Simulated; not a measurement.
# Mn2Sb2S4Br2, PBE: a self-consistent calculation at fixed positions

Program: an electronic-structure code (development build), plane waves with its own PAW datasets. The cell is disordered. It was generated, and needn't be a real material.

## Input

Lengths are in Å, energies in eV and positions fractional. Keys for the starting density, mixing and convergence are left out.

```yaml
crystal:
  lattice:
    - [6.096953, 0.181913, -0.532578]
    - [0.731051, 7.065318, 0.223802]
    - [-0.375139, 0.574433, 6.047618]
  atoms:
    - { symbol: Mn, position: [0.516858, 0.562044, 0.598879] }
    - { symbol: Sb, position: [0.46823, 0.010215, 0.658008] }
    - { symbol: Sb, position: [0.00407, 0.106966, 0.841917] }
    - { symbol: S, position: [0.08697, 0.507304, 0.339969] }
    - { symbol: S, position: [0.988266, 0.520474, 0.854043] }
    - { symbol: Br, position: [0.7721, 0.81342, 0.094369] }
    - { symbol: Br, position: [0.318827, 0.719971, 0.052902] }
    - { symbol: S, position: [0.328408, 0.214534, 0.19341] }
    - { symbol: S, position: [0.987093, 0.820009, 0.536139] }
    - { symbol: Mn, position: [0.813029, 0.20359, 0.288017] }
kpoints:
  mp_grid: { grid: [3, 3, 3], shift: [0.0, 0.0, 0.0] }
magnetization:
  spin_polarized: false
scf:
  occupations: { method: fermi_dirac }
  lower_state_search: "off"
hamiltonian:
  pseudopotentials: { kind: paw }
  xc: pbe
basis:
  ecutwfc: 420
```

## Result

- Free energy: -29929.2768 eV per cell, -2992.9277 eV per atom (its zero depends on the PAW datasets)
- Energy extrapolated to zero smearing: -29928.8620 eV per cell
- Valence electrons: 98
- k-points at the start of the run: 14
- Spin: not polarised

Electrons near each atom are the smooth valence density's integral over a sphere (radii in Å: Mn 1.40, Sb 1.40, S 1.32, Br 1.40). The spheres may overlap, only waves up to 11 Å⁻¹ are summed, and the values aren't ionic charges.

| Atom | Electrons |
|---|---|
| Mn 1 | 13.62 |
| Sb 2 | 12.76 |
| Sb 3 | 12.79 |
| S 4 | 4.94 |
| S 5 | 4.96 |
| Br 6 | 5.99 |
| Br 7 | 5.97 |
| S 8 | 4.99 |
| S 9 | 5.00 |
| Mn 10 | 13.70 |

Long-wave Fourier components of the smooth valence density, as its integral over the cell times exp(-iG·r), in electrons:

| h k l | d, Å | Re | Im |
|---|---|---|---|
| 0 1 0 | 6.977 | 9.12 | -5.23 |
| 1 0 0 | 5.990 | 2.05 | 5.29 |
| 0 0 1 | 5.963 | -6.83 | 7.43 |
| 1 1 0 | 4.922 | 11.0 | -7.34 |
| 0 1 1 | 4.884 | -2.68 | 4.82 |
| 1 0 -1 | 4.619 | 7.74 | 5.08 |
| 0 1 -1 | 4.248 | 14.6 | -6.92 |
| 1 -1 0 | 4.243 | -1.28 | 13.8 |
| 1 0 1 | 3.919 | 23.0 | -11.0 |
| 1 1 -1 | 3.863 | -14.7 | 2.36 |
| 1 -1 -1 | 3.840 | -2.17 | -6.05 |
| 1 1 1 | 3.732 | 7.92 | -4.57 |
| 0 2 0 | 3.489 | 6.01 | -23.5 |
| 1 2 0 | 3.232 | -11.2 | -7.93 |

This state isn't known to be the ground state.
